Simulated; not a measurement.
# KCoRuIn9, r2SCAN: a self-consistent calculation at fixed positions

Program: an electronic-structure code (development build), plane waves with its own PAW datasets. The cell is a crystal's, with a point defect. It was generated, and needn't be a real material.

## Input

Lengths are in Å, energies in eV and positions fractional. Keys for the starting density, mixing and convergence are left out.

```yaml
crystal:
  lattice:
    - [4.414918, 7.799485, -0.057139]
    - [-4.426197, 7.805997, 0.006572]
    - [-0.030712, -0.014074, 4.248822]
  atoms:
    - { symbol: K, position: [0.01205, 0.991249, 0.989566] }
    - { symbol: Co, position: [0.345745, 0.322726, 0.996069] }
    - { symbol: Ru, position: [0.639539, 0.705924, 0.939824] }
    - { symbol: In, position: [0.201337, 0.210055, 0.492655] }
    - { symbol: In, position: [0.759598, 0.442332, 0.55351] }
    - { symbol: In, position: [0.562563, 0.212915, 0.486818] }
    - { symbol: In, position: [0.808718, 0.767712, 0.464389] }
    - { symbol: In, position: [0.217376, 0.573943, 0.47568] }
    - { symbol: In, position: [0.432667, 0.791429, 0.467629] }
    - { symbol: In, position: [0.012972, 0.482949, 0.03282] }
    - { symbol: In, position: [0.513211, 0.499363, 0.073241] }
    - { symbol: In, position: [0.483824, 0.015259, 0.05366] }
kpoints:
  mp_grid: { grid: [3, 3, 4], shift: [0.5, 0.0, 0.0] }
magnetization:
  spin_polarized: false
scf:
  occupations: { method: fermi_dirac }
  lower_state_search: "off"
hamiltonian:
  pseudopotentials: { kind: paw }
  xc: r2scan
basis:
  ecutwfc: 500
```

## Result

- Free energy: -63071.1681 eV per cell, -5255.9307 eV per atom (its zero depends on the PAW datasets)
- Energy extrapolated to zero smearing: -63071.0820 eV per cell
- Valence electrons: 159
- k-points at the start of the run: 19
- Spin: not polarised

Electrons near each atom are the smooth valence density's integral over a sphere (radii in Å: K 1.40, Co 1.39, Ru 1.40, In 1.40). The spheres may overlap, only waves up to 11 Å⁻¹ are summed, and the values aren't ionic charges.

| Atom | Electrons |
|---|---|
| K 1 | 7.81 |
| Co 2 | 16.79 |
| Ru 3 | 15.42 |
| In 4 | 11.46 |
| In 5 | 11.53 |
| In 6 | 11.50 |
| In 7 | 11.48 |
| In 8 | 11.44 |
| In 9 | 11.61 |
| In 10 | 11.54 |
| In 11 | 11.60 |
| In 12 | 11.77 |

Long-wave Fourier components of the smooth valence density, as its integral over the cell times exp(-iG·r), in electrons:

| h k l | d, Å | Re | Im |
|---|---|---|---|
| 1 1 0 | 7.803 | -30.3 | -0.18 |
| 0 1 0 | 7.697 | -26.5 | -0.98 |
| 1 0 0 | 7.687 | -33.1 | -4.13 |
| 1 2 0 | 4.486 | 17.8 | -1.31 |
| 2 1 0 | 4.480 | 18.0 | 4.01 |
| 1 -1 0 | 4.420 | 20.3 | -2.34 |
| 0 0 1 | 4.248 | 2.89 | -7.64 |
| 2 2 0 | 3.901 | -1.92 | -2.18 |
| 0 2 0 | 3.849 | -6.47 | 2.76 |
| 2 0 0 | 3.843 | 6.46 | -1.72 |
| 1 0 -1 | 3.743 | -2.21 | -7.69 |
| 1 1 -1 | 3.741 | -15.2 | 1.54 |
| 0 1 1 | 3.734 | -3.34 | -4.99 |
| 1 1 1 | 3.721 | -1.98 | 3.20 |

This state isn't known to be the ground state.
